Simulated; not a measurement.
# Cr2O4H2, r2SCAN +U: a self-consistent calculation at fixed positions

Program: an electronic-structure code (development build), plane waves with its own PAW datasets. The cell is a known structure type with other elements put in, at an estimated volume. It was generated, and needn't be a real material.

## Input

Lengths are in Å, energies in eV and positions fractional. Keys for the starting density, mixing and convergence are left out.

```yaml
crystal:
  lattice:
    - [-3.85989039, 0.0, 0.0]
    - [0.0, 0.0, 3.05200622]
    - [0.0, 6.18380365, 1.52600311]
  atoms:
    - { symbol: Cr, position: [0.75, 0.19, 0.62] }
    - { symbol: Cr, position: [0.25, 0.81, 0.38] }
    - { symbol: O, position: [0.75, 0.81, 0.38] }
    - { symbol: O, position: [0.25, 0.19, 0.62] }
    - { symbol: O, position: [0.75, 0.577, 0.846] }
    - { symbol: O, position: [0.25, 0.423, 0.154] }
    - { symbol: H, position: [0.0, 0.0, 0.0] }
    - { symbol: H, position: [0.5, 0.0, 0.0] }
kpoints:
  mp_grid: { grid: [5, 6, 3], shift: [0.0, 0.0, 0.0] }
magnetization:
  spin_polarized: true
scf:
  occupations: { method: tetrahedron }
hamiltonian:
  pseudopotentials: { kind: paw }
  xc: r2scan
  hubbard:
    projectors: all-electron-ortho-atomic
    sites: [{ species: Cr, l: d, u_eff: 2.15 }]
basis:
  ecutwfc: 500
```

## Result

- Free energy: -9064.8179 eV per cell, -1133.1022 eV per atom (its zero depends on the PAW datasets)
- Valence electrons: 54
- k-points at the start of the run: 46 (the crystal's symmetry wasn't imposed)
- Spin: collinear
- Total spin moment of the cell: about 0.0 μB

Electrons near each atom are the smooth valence density's integral over a sphere (radii in Å: Cr 1.40, O 0.95, H 0.66). The spheres may overlap, only waves up to 11 Å⁻¹ are summed, and the values aren't ionic charges. The spin moments are the program's own, from other spheres that don't overlap.

| Atom | Electrons | Spin moment, μB |
|---|---|---|
| Cr 1 | 13.81 | 2.40 |
| Cr 2 | 13.81 | -2.40 |
| O 3 | 5.79 | -0.06 |
| O 4 | 5.79 | 0.06 |
| O 5 | 5.52 | 0.01 |
| O 6 | 5.52 | -0.01 |
| H 7 | 0.31 | 0.00 |
| H 8 | 0.31 | 0.00 |

Long-wave Fourier components of the smooth valence density, as the integral over the cell of the density times exp(-iG·r), in electrons:

| h k l | d, Å | Re | Im |
|---|---|---|---|
| 0 0 1 | 6.184 | -18.2 | 0.00 |
| 1 0 1 | 3.274 | -14.5 | 0.00 |
| 1 0 -1 | 3.274 | 14.5 | 0.00 |
| 0 0 2 | 3.092 | -0.56 | 0.00 |
| 0 1 0 | 2.963 | 2.92 | 0.00 |
| 0 1 1 | 2.963 | 2.92 | 0.00 |
| 0 1 2 | 2.453 | -21.7 | 0.00 |
| 0 1 -1 | 2.453 | -21.7 | 0.00 |
| 1 0 2 | 2.413 | 1.33 | 0.00 |
| 1 0 -2 | 2.413 | -1.33 | 0.00 |
| 1 1 0 | 2.350 | 4.15 | 0.00 |
| 1 1 1 | 2.350 | -4.15 | 0.00 |
| 1 -1 0 | 2.350 | -4.15 | 0.00 |
| 1 -1 -1 | 2.350 | 4.15 | 0.00 |

This state isn't known to be the ground state.
